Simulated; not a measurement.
# Pt2Er2, PBE: a self-consistent calculation at fixed positions

Program: an electronic-structure code (development build), plane waves with its own PAW datasets. The cell is a known structure type with other elements put in, at an estimated volume. It was generated, and needn't be a real material.

## Input

Lengths are in Å, energies in eV and positions fractional. Keys for the starting density, mixing and convergence are left out.

```yaml
crystal:
  lattice:
    - [2.30366295, 3.99006115, 0.0]
    - [-2.30366295, 3.99006115, 0.0]
    - [0.0, 0.0, 4.93804746]
  atoms:
    - { symbol: Pt, position: [0.0, 0.0, 0.0] }
    - { symbol: Pt, position: [0.0, 0.0, 0.5] }
    - { symbol: Er, position: [0.3333, 0.3334, 0.25], spin: 3.0 }
    - { symbol: Er, position: [0.6666, 0.6667, 0.75], spin: 3.0 }
kpoints:
  mp_grid: { grid: [5, 5, 4], shift: [0.0, 0.0, 0.0] }
magnetization:
  spin_polarized: true
scf:
  occupations: { method: cold, width: 0.015 }
hamiltonian:
  pseudopotentials: { kind: paw }
  xc: pbe
basis:
  ecutwfc: 420
```

## Result

- Free energy: -49224.0879 eV per cell, -12306.0220 eV per atom (its zero depends on the PAW datasets)
- Energy extrapolated to zero smearing: -49224.0878 eV per cell
- Valence electrons: 80
- k-points at the start of the run: 51 (the crystal's symmetry wasn't imposed)
- Spin: collinear
- Total spin moment of the cell: about 5.1 μB

Electrons near each atom are the smooth valence density's integral over a sphere (radii in Å: Pt 1.40, Er 1.40). The spheres may overlap, only waves up to 11 Å⁻¹ are summed, and the values aren't ionic charges. The spin moments are the program's own, from other spheres that don't overlap.

| Atom | Electrons | Spin moment, μB |
|---|---|---|
| Pt 1 | 17.30 | 0.02 |
| Pt 2 | 17.30 | 0.02 |
| Er 3 | 19.98 | 2.56 |
| Er 4 | 19.98 | 2.56 |

Long-wave Fourier components of the smooth valence density, as the integral over the cell of the density times exp(-iG·r), in electrons:

| h k l | d, Å | Re | Im |
|---|---|---|---|
| 0 1 0 | 3.990 | 10.0 | 0.01 |
| 1 0 0 | 3.990 | 10.0 | -0.01 |
| 1 1 0 | 3.990 | 10.0 | 0.00 |
| 0 1 1 | 3.103 | -25.6 | 0.01 |
| 0 1 -1 | 3.103 | 25.6 | -0.01 |
| 1 0 1 | 3.103 | -25.6 | -0.01 |
| 1 0 -1 | 3.103 | 25.6 | 0.01 |
| 1 1 1 | 3.103 | 25.6 | 0.00 |
| 1 1 -1 | 3.103 | -25.6 | 0.00 |
| 0 0 2 | 2.469 | -7.80 | 0.00 |
| 1 -1 0 | 2.304 | 39.4 | 0.01 |
| 1 2 0 | 2.304 | 39.4 | -0.01 |
| 2 1 0 | 2.304 | 39.4 | 0.01 |
| 0 1 2 | 2.100 | 24.6 | 0.00 |

This state isn't known to be the ground state. An open f shell has many self-consistent states, and a run often ends in a higher one.
